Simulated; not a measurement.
# Br4Be2, LDA: a self-consistent calculation at fixed positions

Program: an electronic-structure code (development build), plane waves with its own PAW datasets. The cell is a slab in vacuum. It was generated, and needn't be a real material.

## Input

Lengths are in Å, energies in eV and positions fractional. Keys for the starting density, mixing and convergence are left out.

```yaml
crystal:
  lattice:
    - [5.869551, 0.0, 0.0]
    - [2.788203, -5.707099, 0.0]
    - [0.0, 0.0, 20.25878111]
  atoms:
    - { symbol: Br, position: [0.202883, 0.925278, 0.45135711] }
    - { symbol: Br, position: [0.663544, 0.262144, 0.4013831] }
    - { symbol: Br, position: [0.938072, 0.499113, 0.51980601] }
    - { symbol: Br, position: [0.701222, 0.157599, 0.56983661] }
    - { symbol: Be, position: [0.874528, 0.209735, 0.48444325] }
    - { symbol: Be, position: [0.753952, 0.460838, 0.5986169] }
kpoints:
  mp_grid: { grid: [4, 3, 1], shift: [0.5, 0.0, 0.0] }
magnetization:
  spin_polarized: false
scf:
  occupations: { method: fermi_dirac }
hamiltonian:
  pseudopotentials: { kind: paw }
  xc: lda
basis:
  ecutwfc: 420
```

## Result

- Free energy: -10953.2081 eV per cell, -1825.5347 eV per atom (its zero depends on the PAW datasets)
- Energy extrapolated to zero smearing: -10953.1318 eV per cell
- Valence electrons: 32
- k-points at the start of the run: 6
- Spin: not polarised

Electrons near each atom are the smooth valence density's integral over a sphere (radii in Å: Br 1.40, Be 1.31). The spheres may overlap, only waves up to 11 Å⁻¹ are summed, and the values aren't ionic charges.

| Atom | Electrons |
|---|---|
| Br 1 | 6.07 |
| Br 2 | 6.09 |
| Br 3 | 6.18 |
| Br 4 | 6.15 |
| Be 5 | 2.68 |
| Be 6 | 1.82 |

Long-wave Fourier components of the smooth valence density, as its integral over the cell times exp(-iG·r), in electrons:

| h k l | d, Å | Re | Im |
|---|---|---|---|
| 0 0 1 | 20.259 | -28.7 | -1.58 |
| 0 0 2 | 10.129 | 20.2 | 2.26 |
| 0 0 3 | 6.753 | -9.98 | -1.69 |
| 0 1 0 | 5.707 | 1.36 | -9.25 |
| 0 1 1 | 5.493 | -1.52 | 6.40 |
| 0 1 -1 | 5.493 | -0.73 | 8.93 |
| 1 0 0 | 5.274 | 2.98 | 8.36 |
| 1 1 0 | 5.165 | 8.20 | -1.07 |
| 1 0 1 | 5.104 | -5.16 | -5.91 |
| 1 0 -1 | 5.104 | -1.69 | -7.91 |
| 0 0 4 | 5.065 | 1.55 | 0.25 |
| 1 1 1 | 5.005 | -7.44 | -1.40 |
| 1 1 -1 | 5.005 | -5.95 | 4.36 |
| 0 1 2 | 4.972 | 0.59 | -1.37 |

This state isn't known to be the ground state.
